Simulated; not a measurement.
# Cd3PdN, r2SCAN: a self-consistent calculation at fixed positions

Program: an electronic-structure code (development build), plane waves with its own PAW datasets. The cell is a known structure type with other elements put in, at an estimated volume. It was generated, and needn't be a real material.

## Input

Lengths are in Å, energies in eV and positions fractional. Keys for the starting density, mixing and convergence are left out.

```yaml
crystal:
  lattice:
    - [4.51949, 0.0, 0.0]
    - [0.0, 4.51949, 0.0]
    - [0.0, 0.0, 4.51949]
  atoms:
    - { symbol: Cd, position: [0.0, 0.5, 0.5] }
    - { symbol: Cd, position: [0.5, 0.0, 0.5] }
    - { symbol: Cd, position: [0.5, 0.5, 0.0] }
    - { symbol: Pd, position: [0.0, 0.0, 0.0] }
    - { symbol: "N", position: [0.5, 0.5, 0.5] }
kpoints:
  mp_grid: { grid: [4, 4, 4], shift: [0.0, 0.0, 0.0] }
magnetization:
  spin_polarized: false
scf:
  occupations: { method: gaussian, width: 0.0494 }
  lower_state_search: "off"
hamiltonian:
  pseudopotentials: { kind: paw }
  xc: r2scan
basis:
  ecutwfc: 500
```

## Result

- Free energy: -32173.3874 eV per cell, -6434.6775 eV per atom (its zero depends on the PAW datasets)
- Energy extrapolated to zero smearing: -32173.3852 eV per cell
- Valence electrons: 83
- k-points at the start of the run: 10
- Spin: not polarised

Electrons near each atom are the smooth valence density's integral over a sphere (radii in Å: Cd 1.40, Pd 1.40, N 1.02). The spheres may overlap, only waves up to 11 Å⁻¹ are summed, and the values aren't ionic charges.

| Atom | Electrons |
|---|---|
| Cd 1 | 18.73 |
| Cd 2 | 18.73 |
| Cd 3 | 18.73 |
| Pd 4 | 17.12 |
| N 5 | 4.80 |

Long-wave Fourier components of the smooth valence density, as its integral over the cell times exp(-iG·r), in electrons:

| h k l | d, Å | Re | Im |
|---|---|---|---|
| 0 0 1 | 4.519 | -5.95 | 0.00 |
| 0 1 0 | 4.519 | -5.95 | 0.00 |
| 1 0 0 | 4.519 | -5.95 | 0.00 |
| 0 1 1 | 3.196 | 1.89 | 0.00 |
| 0 1 -1 | 3.196 | 1.89 | 0.00 |
| 1 0 1 | 3.196 | 1.89 | 0.00 |
| 1 0 -1 | 3.196 | 1.89 | 0.00 |
| 1 1 0 | 3.196 | 1.89 | 0.00 |
| 1 -1 0 | 3.196 | 1.89 | 0.00 |
| 1 1 1 | 2.609 | 43.7 | 0.00 |
| 1 1 -1 | 2.609 | 43.7 | 0.00 |
| 1 -1 1 | 2.609 | 43.7 | 0.00 |
| 1 -1 -1 | 2.609 | 43.7 | 0.00 |
| 0 0 2 | 2.260 | 43.2 | 0.00 |

This state isn't known to be the ground state.
